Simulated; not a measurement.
# Ni2C2Ga6, r2SCAN: a self-consistent calculation at fixed positions

Program: an electronic-structure code (development build), plane waves with its own PAW datasets. The cell is a known structure type with other elements put in, then strained and with its atoms displaced. It was generated, and needn't be a real material.

## Input

Lengths are in Å, energies in eV and positions fractional. Keys for the starting density, mixing and convergence are left out.

```yaml
crystal:
  lattice:
    - [2.761672, 4.846905, -0.021535]
    - [-2.781633, 4.858429, 0.019143]
    - [-2.818402, 1.62184, 6.00746]
  atoms:
    - { symbol: Ni, position: [0.997841, 0.996065, 0.996853] }
    - { symbol: Ni, position: [0.50601, 0.991826, 0.499358] }
    - { symbol: C, position: [0.232481, 0.507644, 0.745778] }
    - { symbol: C, position: [0.737929, 0.506677, 0.25609] }
    - { symbol: Ga, position: [0.5335, 0.223512, 0.752735] }
    - { symbol: Ga, position: [0.25849, 0.776391, 0.751145] }
    - { symbol: Ga, position: [0.961759, 0.510863, 0.750721] }
    - { symbol: Ga, position: [0.468444, 0.781506, 0.247732] }
    - { symbol: Ga, position: [0.74545, 0.234548, 0.246612] }
    - { symbol: Ga, position: [0.041345, 0.488568, 0.255546] }
kpoints:
  mp_grid: { grid: [4, 4, 3], shift: [0.5, 0.5, 0.0] }
magnetization:
  spin_polarized: false
scf:
  occupations: { method: fermi_dirac }
  lower_state_search: "off"
hamiltonian:
  pseudopotentials: { kind: paw }
  xc: r2scan
basis:
  ecutwfc: 500
```

## Result

- Free energy: -34918.4692 eV per cell, -3491.8469 eV per atom (its zero depends on the PAW datasets)
- Energy extrapolated to zero smearing: -34918.4185 eV per cell
- Valence electrons: 122
- k-points at the start of the run: 24
- Spin: not polarised

Electrons near each atom are the smooth valence density's integral over a sphere (radii in Å: Ni 1.38, C 1.06, Ga 1.40). The spheres may overlap, only waves up to 11 Å⁻¹ are summed, and the values aren't ionic charges.

| Atom | Electrons |
|---|---|
| Ni 1 | 17.67 |
| Ni 2 | 17.70 |
| C 3 | 5.09 |
| C 4 | 5.21 |
| Ga 5 | 12.78 |
| Ga 6 | 12.80 |
| Ga 7 | 13.06 |
| Ga 8 | 13.11 |
| Ga 9 | 12.98 |
| Ga 10 | 12.69 |

Long-wave Fourier components of the smooth valence density, as its integral over the cell times exp(-iG·r), in electrons:

| h k l | d, Å | Re | Im |
|---|---|---|---|
| 0 0 1 | 5.987 | 0.10 | 0.28 |
| 1 1 0 | 4.685 | 0.38 | -0.45 |
| 0 1 1 | 4.671 | -1.05 | 0.06 |
| 1 0 0 | 4.627 | -0.98 | 0.76 |
| 1 1 1 | 4.268 | 11.7 | 1.14 |
| 1 0 -1 | 4.259 | 12.5 | -0.95 |
| 0 1 0 | 4.226 | 10.3 | 1.28 |
| 0 1 2 | 3.307 | 47.1 | 0.85 |
| 1 1 -1 | 3.297 | 46.9 | 0.46 |
| 1 0 1 | 3.260 | 43.6 | 0.57 |
| 0 0 2 | 2.994 | -32.4 | 1.22 |
| 1 0 -2 | 2.895 | 0.64 | -0.30 |
| 1 1 2 | 2.886 | -0.66 | 0.54 |
| 0 1 -1 | 2.864 | 1.94 | -1.05 |

This state isn't known to be the ground state.
